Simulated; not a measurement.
# Ca2O2Co, a composed functional: a self-consistent calculation at fixed positions

Program: an electronic-structure code (development build), plane waves with its own PAW datasets. The cell is a known structure type with other elements put in, at an estimated volume. It was generated, and needn't be a real material.

## Input

Lengths are in Å, energies in eV and positions fractional. Keys for the starting density, mixing and convergence are left out.

```yaml
crystal:
  lattice:
    - [0.0, 3.68940234, 0.0]
    - [3.68940234, 0.0, 0.0]
    - [1.84470067, 1.84470067, -5.82103633]
  atoms:
    - { symbol: Ca, position: [0.3451, 0.3451, 0.3098] }
    - { symbol: Ca, position: [0.6549, 0.6549, 0.6902] }
    - { symbol: O, position: [0.1273, 0.1273, 0.7454] }
    - { symbol: O, position: [0.8727, 0.8727, 0.2546] }
    - { symbol: Co, position: [0.0, 0.0, 0.0], spin: 3.0 }
kpoints:
  mp_grid: { grid: [3, 3, 2], shift: [0, 0, 0] }
magnetization:
  spin_polarized: true
scf:
  occupations: { method: fermi_dirac }
hamiltonian:
  pseudopotentials: { kind: paw }
  xc:
    exchange: pbe
    correlation: pbe
    exx: { coeff: 0.228, omega: 0.235 }
basis:
  ecutwfc: 420
```

## Result

The hybrid ran on the mesh above. Its free energy and density were then corrected to a 5×5×3 mesh, by adding the change that a PBE run showed between the two meshes.

- Free energy: -9893.9911 eV per cell, -1978.7982 eV per atom (its zero depends on the PAW datasets)
- Valence electrons: 49
- k-points at the start of the run: 8
- Spin: collinear
- Total spin moment of the cell: about 1.0 μB

Electrons near each atom are the smooth valence density's integral over a sphere (radii in Å: Ca 1.40, O 0.95, Co 1.39). The spheres may overlap, only waves up to 11 Å⁻¹ are summed, and the values aren't ionic charges. The spin moments are the program's own, from other spheres that don't overlap.

| Atom | Electrons | Spin moment, μB |
|---|---|---|
| Ca 1 | 8.48 | -0.11 |
| Ca 2 | 8.48 | -0.11 |
| O 3 | 6.02 | 0.11 |
| O 4 | 6.02 | 0.11 |
| Co 5 | 19.92 | 1.33 |

Long-wave Fourier components of the smooth valence density, as its integral over the cell times exp(-iG·r), in electrons:

| h k l | d, Å | Re | Im |
|---|---|---|---|
| 0 0 1 | 5.821 | 9.24 | 0.00 |
| 0 1 0 | 3.517 | 13.2 | 0.00 |
| 1 0 0 | 3.517 | 13.2 | 0.00 |
| 0 1 1 | 3.517 | 13.2 | 0.00 |
| 1 0 1 | 3.517 | 13.2 | 0.00 |
| 0 0 2 | 2.910 | -4.22 | 0.00 |
| 0 1 2 | 2.674 | 15.6 | 0.00 |
| 0 1 -1 | 2.674 | 15.6 | 0.00 |
| 1 0 2 | 2.674 | 15.6 | 0.00 |
| 1 0 -1 | 2.674 | 15.6 | 0.00 |
| 1 1 1 | 2.609 | 29.6 | 0.00 |
| 1 -1 0 | 2.609 | 29.6 | 0.00 |
| 1 -1 1 | 2.381 | 7.28 | 0.00 |
| 1 -1 -1 | 2.381 | 7.28 | 0.00 |

This state isn't known to be the ground state.
